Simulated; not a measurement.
# Ru5Y, a composed functional: a self-consistent calculation at fixed positions

Program: an electronic-structure code (development build), plane waves with its own PAW datasets. The cell is a known structure type with other elements put in, then strained and with its atoms displaced. It was generated, and needn't be a real material.

## Input

Lengths are in Å, energies in eV and positions fractional. Keys for the starting density, mixing and convergence are left out.

```yaml
crystal:
  lattice:
    - [2.514699, 4.395135, 0.00518]
    - [-2.47766, 4.37375, -0.040346]
    - [0.037955, -0.016926, 4.208771]
  atoms:
    - { symbol: Ru, position: [0.501164, 0.502951, 0.510795] }
    - { symbol: Ru, position: [0.498756, 0.001876, 0.506684] }
    - { symbol: Ru, position: [0.991004, 0.512721, 0.497958] }
    - { symbol: "Y", position: [0.008761, 0.993547, 0.994746] }
    - { symbol: Ru, position: [0.327679, 0.335623, 0.001698] }
    - { symbol: Ru, position: [0.667551, 0.672913, 0.009154] }
kpoints:
  mp_grid: { grid: [4, 4, 4], shift: [0.5, 0.5, 0.5] }
magnetization:
  spin_polarized: false
scf:
  occupations: { method: gaussian, width: 0.0274 }
  lower_state_search: "off"
hamiltonian:
  pseudopotentials: { kind: paw }
  xc: { exchange: { pbe: 0.25, rpbe: 0.75 }, correlation: pbe }
basis:
  ecutwfc: 420
```

## Result

- Free energy: -33272.8246 eV per cell, -5545.4708 eV per atom (its zero depends on the PAW datasets)
- Energy extrapolated to zero smearing: -33272.8225 eV per cell
- Valence electrons: 91
- k-points at the start of the run: 32
- Spin: not polarised

Electrons near each atom are the smooth valence density's integral over a sphere (radii in Å: Ru 1.40, Y 1.40). The spheres may overlap, only waves up to 11 Å⁻¹ are summed, and the values aren't ionic charges.

| Atom | Electrons |
|---|---|
| Ru 1 | 15.61 |
| Ru 2 | 15.68 |
| Ru 3 | 15.67 |
| Y 4 | 9.06 |
| Ru 5 | 15.53 |
| Ru 6 | 15.58 |

Long-wave Fourier components of the smooth valence density, as its integral over the cell times exp(-iG·r), in electrons:

| h k l | d, Å | Re | Im |
|---|---|---|---|
| 1 1 0 | 4.384 | -18.1 | 0.06 |
| 1 0 0 | 4.354 | -16.9 | 0.10 |
| 0 1 0 | 4.322 | -17.0 | 1.71 |
| 0 0 1 | 4.208 | -4.90 | 0.60 |
| 1 1 -1 | 3.048 | 5.14 | -0.87 |
| 0 1 -1 | 3.045 | 5.08 | -0.76 |
| 1 0 1 | 3.044 | 6.06 | -1.71 |
| 1 1 1 | 3.024 | 4.35 | 0.96 |
| 1 0 -1 | 3.008 | 5.15 | -0.31 |
| 0 1 1 | 2.986 | 5.74 | -0.02 |
| 2 1 0 | 2.532 | 12.2 | -0.22 |
| 1 2 0 | 2.513 | 12.0 | -0.85 |
| 1 -1 0 | 2.496 | 12.0 | -0.88 |
| 2 2 0 | 2.192 | 17.4 | -0.66 |

This state isn't known to be the ground state.
